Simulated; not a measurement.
# Se5SCl2Cr2Bi4, a composed functional: a self-consistent calculation at fixed positions

Program: an electronic-structure code (development build), plane waves with its own PAW datasets. The cell is a crystal's, with a point defect. It was generated, and needn't be a real material.

## Input

Lengths are in Å, energies in eV and positions fractional. Keys for the starting density, mixing and convergence are left out.

```yaml
crystal:
  lattice:
    - [7.83752, 0.012688, 0.002328]
    - [0.006535, 4.045684, -0.00237]
    - [-2.676111, -0.010568, 10.609885]
  atoms:
    - { symbol: Se, position: [0.050634, 0.228542, 0.151449] }
    - { symbol: S, position: [0.962137, 0.727975, 0.851309] }
    - { symbol: Se, position: [0.195873, 0.251327, 0.661031] }
    - { symbol: Se, position: [0.798443, 0.745906, 0.329994] }
    - { symbol: Cl, position: [0.587682, 0.240576, 0.903718] }
    - { symbol: Cl, position: [0.424956, 0.707126, 0.10303] }
    - { symbol: Cr, position: [0.063854, 0.230262, 0.416133] }
    - { symbol: Cr, position: [0.965643, 0.751316, 0.592017] }
    - { symbol: Se, position: [0.715393, 0.256725, 0.590479] }
    - { symbol: Se, position: [0.307562, 0.774854, 0.418019] }
    - { symbol: Bi, position: [0.525354, 0.291625, 0.352762] }
    - { symbol: Bi, position: [0.470226, 0.757058, 0.664128] }
    - { symbol: Bi, position: [0.169463, 0.252897, 0.928948] }
    - { symbol: Bi, position: [0.798171, 0.769958, 0.060804] }
kpoints:
  mp_grid: { grid: [3, 5, 2], shift: [0.5, 0.5, 0.5] }
magnetization:
  spin_polarized: false
scf:
  occupations: { method: fermi_dirac }
  lower_state_search: "off"
hamiltonian:
  pseudopotentials: { kind: paw }
  xc: { exchange: r2scan, correlation: pbe }
total_charge: 2
basis:
  ecutwfc: 500
```

## Result

- Free energy: -86884.9235 eV per cell, -6206.0660 eV per atom (its zero depends on the PAW datasets)
- Energy extrapolated to zero smearing: -86884.7599 eV per cell
- Valence electrons: 186
- k-points at the start of the run: 15
- Spin: not polarised

Electrons near each atom are the smooth valence density's integral over a sphere (radii in Å: Se 1.40, S 1.32, Cl 1.28, Cr 1.40, Bi 1.40). The spheres may overlap, only waves up to 11 Å⁻¹ are summed, and the values aren't ionic charges.

| Atom | Electrons |
|---|---|
| Se 1 | 15.01 |
| S 2 | 5.32 |
| Se 3 | 15.07 |
| Se 4 | 14.97 |
| Cl 5 | 6.19 |
| Cl 6 | 6.17 |
| Cr 7 | 12.76 |
| Cr 8 | 12.74 |
| Se 9 | 15.02 |
| Se 10 | 15.09 |
| Bi 11 | 12.55 |
| Bi 12 | 12.50 |
| Bi 13 | 12.54 |
| Bi 14 | 12.48 |

Long-wave Fourier components of the smooth valence density, as its integral over the cell times exp(-iG·r), in electrons:

| h k l | d, Å | Re | Im |
|---|---|---|---|
| 0 0 1 | 10.611 | -31.8 | -5.81 |
| 1 0 0 | 7.600 | 18.1 | -3.77 |
| 1 0 -1 | 7.047 | -2.78 | 6.56 |
| 1 0 1 | 5.568 | 16.3 | -2.44 |
| 0 0 2 | 5.305 | 15.0 | -9.04 |
| 1 0 -2 | 4.955 | -0.36 | 9.92 |
| 0 1 0 | 4.046 | 1.56 | -8.80 |
| 1 0 2 | 3.924 | 13.8 | -9.86 |
| 2 0 -1 | 3.892 | -8.38 | -1.00 |
| 2 0 0 | 3.800 | -0.23 | -9.21 |
| 0 1 -1 | 3.782 | -7.66 | -3.11 |
| 0 1 1 | 3.779 | 7.42 | -4.49 |
| 1 1 0 | 3.575 | -15.4 | -13.6 |
| 1 -1 0 | 3.567 | 24.7 | 9.25 |

This state isn't known to be the ground state.
